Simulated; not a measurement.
# Cs2Y2Cd2Se6, r2SCAN: a self-consistent calculation at fixed positions

Program: an electronic-structure code (development build), plane waves with its own PAW datasets. The cell is strained, with displaced atoms. It was generated, and needn't be a real material.

## Input

Lengths are in Å, energies in eV and positions fractional. Keys for the starting density, mixing and convergence are left out.

```yaml
crystal:
  lattice:
    - [4.099408, -0.026686, 0.013753]
    - [2.099502, -7.759923, 0.008046]
    - [-0.0359, 0.001636, -10.741944]
  atoms:
    - { symbol: Cs, position: [0.769598, 0.525683, 0.767606] }
    - { symbol: Cs, position: [0.241, 0.47792, 0.258763] }
    - { symbol: "Y", position: [0.967342, 0.982232, 0.99529] }
    - { symbol: "Y", position: [0.015915, 0.989718, 0.473718] }
    - { symbol: Cd, position: [0.524673, 0.088983, 0.769451] }
    - { symbol: Cd, position: [0.53832, 0.882083, 0.241789] }
    - { symbol: Se, position: [0.422579, 0.236831, 0.952243] }
    - { symbol: Se, position: [0.562717, 0.765529, 0.454533] }
    - { symbol: Se, position: [0.657595, 0.727554, 0.059963] }
    - { symbol: Se, position: [0.355458, 0.238232, 0.552662] }
    - { symbol: Se, position: [0.027338, 0.860771, 0.752896] }
    - { symbol: Se, position: [0.954639, 0.118496, 0.23643] }
kpoints:
  mp_grid: { grid: [5, 3, 2], shift: [0.0, 0.0, 0.0] }
magnetization:
  spin_polarized: false
scf:
  occupations: { method: fermi_dirac }
  lower_state_search: "off"
hamiltonian:
  pseudopotentials: { kind: paw }
  xc: r2scan
basis:
  ecutwfc: 500
```

## Result

- Free energy: -68512.8140 eV per cell, -5709.4012 eV per atom (its zero depends on the PAW datasets)
- Energy extrapolated to zero smearing: -68512.8140 eV per cell
- Valence electrons: 176
- k-points at the start of the run: 16
- Spin: not polarised

Electrons near each atom are the smooth valence density's integral over a sphere (radii in Å: Cs 1.40, Y 1.40, Cd 1.40, Se 1.40). The spheres may overlap, only waves up to 11 Å⁻¹ are summed, and the values aren't ionic charges.

| Atom | Electrons |
|---|---|
| Cs 1 | 6.72 |
| Cs 2 | 6.71 |
| Y 3 | 8.90 |
| Y 4 | 8.92 |
| Cd 5 | 19.11 |
| Cd 6 | 19.07 |
| Se 7 | 15.32 |
| Se 8 | 15.30 |
| Se 9 | 15.29 |
| Se 10 | 15.10 |
| Se 11 | 15.26 |
| Se 12 | 15.20 |

Long-wave Fourier components of the smooth valence density, as its integral over the cell times exp(-iG·r), in electrons:

| h k l | d, Å | Re | Im |
|---|---|---|---|
| 0 0 1 | 10.742 | 5.17 | -1.87 |
| 0 1 0 | 7.746 | 56.2 | 5.68 |
| 0 1 -1 | 6.284 | -16.8 | -1.60 |
| 0 1 1 | 6.282 | 17.2 | -0.67 |
| 0 0 2 | 5.371 | -13.0 | 2.97 |
| 0 1 -2 | 4.414 | -20.0 | -7.38 |
| 0 1 2 | 4.413 | -15.7 | 0.47 |
| 1 1 0 | 3.975 | -26.5 | 5.49 |
| 1 0 0 | 3.950 | -29.5 | 7.76 |
| 0 2 0 | 3.873 | -20.9 | -1.51 |
| 1 1 -1 | 3.736 | 33.0 | 9.69 |
| 1 1 1 | 3.720 | -34.8 | 7.29 |
| 1 0 -1 | 3.715 | -8.17 | 12.6 |
| 1 0 1 | 3.700 | 8.39 | 11.9 |

This state isn't known to be the ground state.
